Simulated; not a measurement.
# Sr2Cu2O4, PBEsol +U: a self-consistent calculation at fixed positions

Program: an electronic-structure code (development build), plane waves with its own PAW datasets. The cell is a known structure type with other elements put in, at an estimated volume. It was generated, and needn't be a real material.

## Input

Lengths are in Å, energies in eV and positions fractional. Keys for the starting density, mixing and convergence are left out.

```yaml
crystal:
  lattice:
    - [4.060949, 4.060949, 0.0]
    - [4.060949, -4.060949, 0.0]
    - [0.0, 0.0, 3.53565]
  symmetry: { detect: false, time_reversal: true }
  atoms:
    - { symbol: Sr, position: [0.0, 0.5, 0.5] }
    - { symbol: Sr, position: [0.5, 0.0, 0.5] }
    - { symbol: Cu, position: [0.0, 0.0, 0.0], spin: 1.0 }
    - { symbol: Cu, position: [0.5, 0.5, 0.0], spin: 1.0 }
    - { symbol: O, position: [0.25, 0.25, 0.0] }
    - { symbol: O, position: [0.75, 0.75, 0.0] }
    - { symbol: O, position: [0.25, 0.75, 0.0] }
    - { symbol: O, position: [0.75, 0.25, 0.0] }
kpoints:
  mp_grid: { grid: [3, 3, 5], shift: [0.5, 0.5, 0.5] }
magnetization:
  spin_polarized: true
scf:
  occupations: { method: fermi_dirac, width: 0.0569 }
  lower_state_search: standard
hamiltonian:
  pseudopotentials: { kind: paw }
  xc: pbesol
  hubbard:
    projectors: atomic
    sites: [{ species: Cu, l: d, u_eff: 2.77 }]
    double_counting: amf
basis:
  ecutwfc: 420
```

## Result

- Free energy: -22408.9394 eV per cell, -2801.1174 eV per atom (its zero depends on the PAW datasets)
- Energy extrapolated to zero smearing: -22408.9278 eV per cell
- Valence electrons: 82
- k-points at the start of the run: 23
- Spin: collinear
- Total spin moment of the cell: about 0.0 μB

Electrons near each atom are the smooth valence density's integral over a sphere (radii in Å: Sr 1.40, Cu 1.40, O 0.95). The spheres may overlap, only waves up to 11 Å⁻¹ are summed, and the values aren't ionic charges. The spin moments are the program's own, from other spheres that don't overlap.

| Atom | Electrons | Spin moment, μB |
|---|---|---|
| Sr 1 | 8.08 | 0.00 |
| Sr 2 | 8.08 | 0.00 |
| Cu 3 | 18.66 | -0.41 |
| Cu 4 | 18.66 | 0.41 |
| O 5 | 5.58 | 0.00 |
| O 6 | 5.58 | 0.00 |
| O 7 | 5.58 | 0.00 |
| O 8 | 5.58 | 0.00 |

Long-wave Fourier components of the smooth valence density, as its integral over the cell times exp(-iG·r), in electrons:

| h k l | d, Å | Re | Im |
|---|---|---|---|
| 1 1 0 | 4.061 | 19.5 | 0.00 |
| 1 -1 0 | 4.061 | 19.5 | 0.00 |
| 0 0 1 | 3.536 | 39.5 | 0.00 |
| 0 2 0 | 2.872 | 19.6 | 0.00 |
| 2 0 0 | 2.872 | 19.6 | 0.00 |
| 1 1 1 | 2.667 | 35.2 | 0.00 |
| 1 1 -1 | 2.667 | 35.2 | 0.00 |
| 1 -1 1 | 2.667 | 35.2 | 0.00 |
| 1 -1 -1 | 2.667 | 35.2 | 0.00 |
| 0 2 1 | 2.229 | 5.00 | 0.00 |
| 0 2 -1 | 2.229 | 5.00 | 0.00 |
| 2 0 1 | 2.229 | 5.00 | 0.00 |
| 2 0 -1 | 2.229 | 5.00 | 0.00 |
| 2 2 0 | 2.030 | 40.0 | 0.00 |

This state isn't known to be the ground state.
